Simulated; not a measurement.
# Sr2VBrO2, PBEsol with spin-orbit coupling: a self-consistent calculation at fixed positions

Program: an electronic-structure code (development build), plane waves with its own PAW datasets. The cell is a known structure type with other elements put in, at an estimated volume. It was generated, and needn't be a real material.

## Input

Lengths are in Å, energies in eV and positions fractional. Keys for the starting density, mixing and convergence are left out.

```yaml
crystal:
  lattice:
    - [2.0135, 3.487481, 0.0]
    - [-2.0135, 3.487481, 0.0]
    - [-2.0135, 1.16249, 9.511898]
  atoms:
    - { symbol: Sr, position: [0.7467, 0.5066, 0.2401] }
    - { symbol: Sr, position: [0.2533, 0.4934, 0.7599] }
    - { symbol: V, position: [0.5, 0.0, 0.5], spin: 2, spin_axis: [0.5, 0.86603, 0.0] }
    - { symbol: Br, position: [0.0, 0.0, 0.0] }
    - { symbol: O, position: [0.436, 0.128, 0.308] }
    - { symbol: O, position: [0.564, 0.872, 0.692] }
kpoints:
  mp_grid: { grid: [5, 5, 2], shift: [0.0, 0.5, 0.5] }
magnetization:
  noncollinear: true
  spin_orbit: true
scf:
  occupations: { method: fermi_dirac, width: 0.0128 }
hamiltonian:
  pseudopotentials: { kind: paw_fr }
  xc: pbesol
basis:
  ecutwfc: 420
```

## Result

- Free energy: -13736.6766 eV per cell, -2289.4461 eV per atom (its zero depends on the PAW datasets)
- Energy extrapolated to zero smearing: -13736.6755 eV per cell
- Valence electrons: 52
- k-points at the start of the run: 25
- Spin: spinor wavefunctions
- Total spin moment of the cell: about (1.1, 1.9, 0.0) μB

Electrons near each atom are the smooth valence density's integral over a sphere (radii in Å: Sr 1.40, V 1.40, Br 1.40, O 0.95). The spheres may overlap, only waves up to 11 Å⁻¹ are summed, and the values aren't ionic charges. The spin moments are the program's own, under a smooth weight round each atom that overlaps its neighbours', so an atom can show some of a neighbour's spin and they needn't add up to the total.

| Atom | Electrons | Spin moment (x, y, z), μB |
|---|---|---|
| Sr 1 | 8.13 | 0.00, 0.01, 0.00 |
| Sr 2 | 8.13 | 0.00, 0.01, 0.00 |
| V 3 | 12.65 | 0.83, 1.44, 0.00 |
| Br 4 | 6.12 | 0.00, 0.00, 0.00 |
| O 5 | 5.71 | 0.03, 0.05, 0.00 |
| O 6 | 5.71 | 0.03, 0.05, 0.00 |

Long-wave Fourier components of the smooth valence density, as its integral over the cell times exp(-iG·r), in electrons:

| h k l | d, Å | Re | Im |
|---|---|---|---|
| 0 0 1 | 9.512 | -9.04 | 0.00 |
| 0 0 2 | 4.756 | -6.23 | 0.00 |
| 0 1 1 | 3.462 | -14.7 | 0.00 |
| 1 0 0 | 3.462 | -14.7 | 0.00 |
| 1 1 0 | 3.462 | -14.7 | 0.00 |
| 0 1 0 | 3.388 | 8.52 | 0.00 |
| 1 0 -1 | 3.388 | 8.50 | 0.00 |
| 1 1 1 | 3.388 | 8.50 | 0.00 |
| 0 0 3 | 3.171 | 0.87 | 0.00 |
| 0 1 2 | 3.133 | 21.0 | 0.00 |
| 1 0 1 | 3.133 | 21.0 | 0.00 |
| 1 1 -1 | 3.133 | 21.0 | 0.00 |
| 0 1 -1 | 2.976 | -2.40 | 0.00 |
| 1 0 -2 | 2.976 | -2.39 | 0.00 |

This state isn't known to be the ground state.
